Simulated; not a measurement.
# RhHf, PBE: a self-consistent calculation at fixed positions

Program: an electronic-structure code (development build), plane waves with its own PAW datasets. The cell is a known structure type with other elements put in, then strained and with its atoms displaced. It was generated, and needn't be a real material.

## Input

Lengths are in Å, energies in eV and positions fractional. Keys for the starting density, mixing and convergence are left out.

```yaml
crystal:
  lattice:
    - [3.16701, -0.038959, 0.001476]
    - [-0.038959, 3.205938, 0.009596]
    - [0.001476, 0.009596, 3.136333]
  atoms:
    - { symbol: Rh, position: [0.506945, 0.514057, 0.49991] }
    - { symbol: Hf, position: [0.011282, 0.022876, 0.018426] }
kpoints:
  mp_grid: { grid: [6, 6, 6], shift: [0.0, 0.5, 0.0] }
magnetization:
  spin_polarized: false
scf:
  occupations: { method: cold, width: 0.0996 }
  lower_state_search: "off"
hamiltonian:
  pseudopotentials: { kind: paw }
  xc: pbe
basis:
  ecutwfc: 420
```

## Result

- Free energy: -22125.6731 eV per cell, -11062.8366 eV per atom (its zero depends on the PAW datasets)
- Energy extrapolated to zero smearing: -22125.6725 eV per cell
- Valence electrons: 43
- k-points at the start of the run: 108
- Spin: not polarised

Electrons near each atom are the smooth valence density's integral over a sphere (radii in Å: Rh 1.40, Hf 1.40). The spheres may overlap, only waves up to 11 Å⁻¹ are summed, and the values aren't ionic charges.

| Atom | Electrons |
|---|---|
| Rh 1 | 16.59 |
| Hf 2 | 24.25 |

Long-wave Fourier components of the smooth valence density, as its integral over the cell times exp(-iG·r), in electrons:

| h k l | d, Å | Re | Im |
|---|---|---|---|
| 0 1 0 | 3.205 | 6.66 | -1.60 |
| 1 0 0 | 3.166 | 6.76 | -0.79 |
| 0 0 1 | 3.136 | 6.65 | -2.09 |
| 1 -1 0 | 2.281 | 21.9 | 1.37 |
| 0 1 1 | 2.248 | 21.1 | -4.21 |
| 0 1 -1 | 2.235 | 21.4 | -1.08 |
| 1 0 1 | 2.229 | 21.2 | -2.86 |
| 1 0 -1 | 2.227 | 21.4 | 0.27 |
| 1 1 0 | 2.225 | 21.0 | -3.92 |
| 1 -1 -1 | 1.848 | 5.05 | 1.81 |
| 1 -1 1 | 1.841 | 5.22 | -0.73 |
| 1 1 1 | 1.819 | 4.64 | -2.76 |
| 1 1 -1 | 1.811 | 5.14 | -0.32 |
| 0 2 0 | 1.603 | 12.8 | -3.27 |

This state isn't known to be the ground state.
